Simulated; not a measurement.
# TeClNi3Se3Fe2F4, PBE: a self-consistent calculation at fixed positions

Program: an electronic-structure code (development build), plane waves with its own PAW datasets. The cell is a stack of two films. It was generated, and needn't be a real material.

## Input

Lengths are in Å, energies in eV and positions fractional. Keys for the starting density, mixing and convergence are left out.

```yaml
crystal:
  lattice:
    - [5.160377, -0.005566, -0.015381]
    - [-0.27308, -5.154712, -0.001649]
    - [-0.029097, 0.004702, 9.803132]
  atoms:
    - { symbol: Te, position: [0.977243, 0.814546, 0.111043] }
    - { symbol: Cl, position: [0.305891, 0.511378, 0.320248] }
    - { symbol: Ni, position: [0.963071, 0.226556, 0.472225] }
    - { symbol: Ni, position: [0.534921, 0.85597, 0.470833] }
    - { symbol: Ni, position: [0.511305, 0.321309, 0.069358] }
    - { symbol: Se, position: [0.215655, 0.020559, 0.603059] }
    - { symbol: Se, position: [0.746419, 0.525656, 0.591669] }
    - { symbol: Se, position: [0.734735, 0.058671, 0.214986] }
    - { symbol: Fe, position: [0.460735, 0.620069, 0.909161] }
    - { symbol: Fe, position: [0.958443, 0.097229, 0.788212] }
    - { symbol: F, position: [0.768694, 0.930231, 0.916596] }
    - { symbol: F, position: [0.273392, 0.811931, 0.785021] }
    - { symbol: F, position: [0.126249, 0.277758, 0.910225] }
    - { symbol: F, position: [0.654713, 0.40844, 0.77646] }
kpoints:
  mp_grid: { grid: [4, 4, 2], shift: [0.0, 0.5, 0.5] }
magnetization:
  spin_polarized: false
scf:
  occupations: { method: fermi_dirac }
  lower_state_search: "off"
hamiltonian:
  pseudopotentials: { kind: paw }
  xc: pbe
basis:
  ecutwfc: 420
```

## Result

- Free energy: -54168.4147 eV per cell, -3869.1725 eV per atom (its zero depends on the PAW datasets)
- Energy extrapolated to zero smearing: -54168.0628 eV per cell
- Valence electrons: 185
- k-points at the start of the run: 16
- Spin: not polarised

Electrons near each atom are the smooth valence density's integral over a sphere (radii in Å: Te 1.40, Cl 1.28, Ni 1.38, Se 1.40, Fe 1.40, F 0.96). The spheres may overlap, only waves up to 11 Å⁻¹ are summed, and the values aren't ionic charges.

| Atom | Electrons |
|---|---|
| Te 1 | 14.33 |
| Cl 2 | 6.11 |
| Ni 3 | 17.59 |
| Ni 4 | 17.35 |
| Ni 5 | 17.33 |
| Se 6 | 15.29 |
| Se 7 | 15.07 |
| Se 8 | 15.45 |
| Fe 9 | 15.65 |
| Fe 10 | 16.48 |
| F 11 | 6.74 |
| F 12 | 6.72 |
| F 13 | 6.73 |
| F 14 | 6.69 |

Long-wave Fourier components of the smooth valence density, as its integral over the cell times exp(-iG·r), in electrons:

| h k l | d, Å | Re | Im |
|---|---|---|---|
| 0 0 1 | 9.803 | -0.66 | 17.2 |
| 0 1 0 | 5.155 | 20.7 | -9.75 |
| 1 0 0 | 5.153 | -3.31 | 19.9 |
| 0 0 2 | 4.902 | 23.7 | -5.71 |
| 1 0 -1 | 4.573 | -21.5 | -8.58 |
| 0 1 -1 | 4.564 | -9.61 | 5.09 |
| 0 1 1 | 4.561 | -12.4 | -3.08 |
| 1 0 1 | 4.550 | -0.20 | 6.16 |
| 1 -1 0 | 3.743 | 21.6 | 19.5 |
| 1 0 -2 | 3.562 | -23.5 | 3.26 |
| 0 1 -2 | 3.554 | -5.82 | 5.66 |
| 1 1 0 | 3.554 | 34.6 | -21.4 |
| 0 1 2 | 3.550 | -13.9 | -3.48 |
| 1 0 2 | 3.541 | -5.78 | -6.58 |

This state isn't known to be the ground state.
